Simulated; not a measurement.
# Cu4Ho2Se6, r2SCAN: a self-consistent calculation at fixed positions

Program: an electronic-structure code (development build), plane waves with its own PAW datasets. The cell is a known structure type with other elements put in, at an estimated volume. It was generated, and needn't be a real material.

## Input

Lengths are in Å, energies in eV and positions fractional. Keys for the starting density, mixing and convergence are left out.

```yaml
crystal:
  lattice:
    - [7.691816, 0.0, 0.0]
    - [0.0, 3.661027, 0.0]
    - [-1.296574, 0.0, 9.935568]
  atoms:
    - { symbol: Cu, position: [0.06445, 0.25, 0.65805] }
    - { symbol: Cu, position: [0.93555, 0.75, 0.34195] }
    - { symbol: Cu, position: [0.74973, 0.25, 0.00293] }
    - { symbol: Cu, position: [0.25027, 0.75, 0.99707] }
    - { symbol: Ho, position: [0.4096, 0.25, 0.33423] }
    - { symbol: Ho, position: [0.5904, 0.75, 0.66577] }
    - { symbol: Se, position: [0.13036, 0.25, 0.19044] }
    - { symbol: Se, position: [0.86964, 0.75, 0.80956] }
    - { symbol: Se, position: [0.45271, 0.25, 0.78917] }
    - { symbol: Se, position: [0.54729, 0.75, 0.21083] }
    - { symbol: Se, position: [0.69076, 0.25, 0.51355] }
    - { symbol: Se, position: [0.30924, 0.75, 0.48645] }
kpoints:
  mp_grid: { grid: [3, 5, 2], shift: [0.5, 0.5, 0.0] }
magnetization:
  spin_polarized: false
scf:
  occupations: { method: fermi_dirac }
hamiltonian:
  pseudopotentials: { kind: paw }
  xc: r2scan
basis:
  ecutwfc: 500
```

## Result

- Free energy: -82049.8501 eV per cell, -6837.4875 eV per atom (its zero depends on the PAW datasets)
- Energy extrapolated to zero smearing: -82049.5470 eV per cell
- Valence electrons: 214
- k-points at the start of the run: 16 (the crystal's symmetry wasn't imposed)
- Spin: not polarised

Electrons near each atom are the smooth valence density's integral over a sphere (radii in Å: Cu 1.40, Ho 1.40, Se 1.40). The spheres may overlap, only waves up to 11 Å⁻¹ are summed, and the values aren't ionic charges.

| Atom | Electrons |
|---|---|
| Cu 1 | 17.88 |
| Cu 2 | 17.88 |
| Cu 3 | 17.86 |
| Cu 4 | 17.86 |
| Ho 5 | 19.49 |
| Ho 6 | 19.49 |
| Se 7 | 15.05 |
| Se 8 | 15.05 |
| Se 9 | 15.19 |
| Se 10 | 15.19 |
| Se 11 | 15.26 |
| Se 12 | 15.26 |

Long-wave Fourier components of the smooth valence density, as its integral over the cell times exp(-iG·r), in electrons:

| h k l | d, Å | Re | Im |
|---|---|---|---|
| 0 0 1 | 9.936 | -15.3 | 0.00 |
| 1 0 0 | 7.627 | -18.4 | 0.00 |
| 1 0 -1 | 6.468 | 28.0 | 0.00 |
| 1 0 1 | 5.704 | -9.54 | 0.00 |
| 0 0 2 | 4.968 | -14.1 | 0.00 |
| 1 0 -2 | 4.433 | 1.44 | 0.00 |
| 1 0 2 | 3.936 | 0.09 | 0.00 |
| 2 0 0 | 3.814 | 4.02 | 0.00 |
| 2 0 -1 | 3.725 | -35.8 | 0.00 |
| 0 1 1 | 3.435 | 2.74 | -0.01 |
| 0 1 -1 | 3.435 | -2.74 | 0.01 |
| 2 0 1 | 3.416 | -18.6 | 0.00 |
| 0 0 3 | 3.312 | 30.1 | 0.00 |
| 1 1 0 | 3.300 | 0.78 | 0.00 |

This state isn't known to be the ground state.
